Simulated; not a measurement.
# Cu2O4Ag2, PBE +U: a self-consistent calculation at fixed positions

Program: an electronic-structure code (development build), plane waves with its own PAW datasets. The cell matches entry 3000419 of the Crystallography Open Database, at 0.967 times its volume per atom.

## Input

Lengths are in Å, energies in eV and positions fractional. Keys for the starting density, mixing and convergence are left out.

```yaml
crystal:
  lattice:
    - [3.00466404, 0.0, 0.0]
    - [-1.50233202, 2.6021142, 0.0]
    - [0.0, 0.0, 12.25495582]
  atoms:
    - { symbol: Cu, position: [0.0, 0.0, 0.0] }
    - { symbol: Cu, position: [0.0, 0.0, 0.5] }
    - { symbol: O, position: [0.33333, 0.66667, 0.08333] }
    - { symbol: O, position: [0.66667, 0.33333, 0.58333] }
    - { symbol: O, position: [0.33333, 0.66667, 0.41667] }
    - { symbol: O, position: [0.66667, 0.33333, 0.91667] }
    - { symbol: Ag, position: [0.33333, 0.66667, 0.25] }
    - { symbol: Ag, position: [0.66667, 0.33333, 0.75] }
kpoints:
  mp_grid: { grid: [7, 7, 2], shift: [0.0, 0.0, 0.0] }
magnetization:
  spin_polarized: true
scf:
  occupations: { method: fermi_dirac }
hamiltonian:
  pseudopotentials: { kind: paw }
  xc: pbe
  hubbard:
    projectors: all-electron-ortho-atomic
    sites: [{ species: Cu, l: d, u_eff: 3.52 }]
basis:
  ecutwfc: 420
```

## Result

- Free energy: -30691.9543 eV per cell, -3836.4943 eV per atom (its zero depends on the PAW datasets)
- Energy extrapolated to zero smearing: -30691.9067 eV per cell
- Valence electrons: 100
- k-points at the start of the run: 16
- Spin: collinear
- Total spin moment of the cell: about -3.4 μB

Electrons near each atom are the smooth valence density's integral over a sphere (radii in Å: Cu 1.40, O 0.95, Ag 1.40). The spheres may overlap, only waves up to 11 Å⁻¹ are summed, and the values aren't ionic charges. The spin moments are the program's own, from other spheres that don't overlap.

| Atom | Electrons | Spin moment, μB |
|---|---|---|
| Cu 1 | 19.08 | -0.79 |
| Cu 2 | 19.08 | -0.79 |
| O 3 | 5.61 | -0.40 |
| O 4 | 5.61 | -0.40 |
| O 5 | 5.61 | -0.40 |
| O 6 | 5.61 | -0.40 |
| Ag 7 | 18.17 | -0.06 |
| Ag 8 | 18.17 | -0.06 |

Long-wave Fourier components of the smooth valence density, as the integral over the cell of the density times exp(-iG·r), in electrons:

| h k l | d, Å | Re | Im |
|---|---|---|---|
| 0 0 2 | 6.128 | 12.4 | 0.00 |
| 0 0 4 | 3.064 | 45.7 | 0.00 |
| 0 1 0 | 2.602 | 7.76 | 0.00 |
| 1 0 0 | 2.602 | 7.76 | 0.00 |
| 1 -1 0 | 2.602 | 7.76 | 0.00 |
| 0 1 1 | 2.545 | 25.8 | 0.00 |
| 0 1 -1 | 2.545 | -25.8 | 0.00 |
| 1 0 1 | 2.545 | -25.8 | 0.00 |
| 1 0 -1 | 2.545 | 25.8 | 0.00 |
| 1 -1 1 | 2.545 | 25.8 | 0.00 |
| 1 -1 -1 | 2.545 | -25.8 | 0.00 |
| 0 1 2 | 2.395 | 32.3 | 0.00 |
| 0 1 -2 | 2.395 | 32.3 | 0.00 |
| 1 0 2 | 2.395 | 32.3 | 0.00 |

This state isn't known to be the ground state.
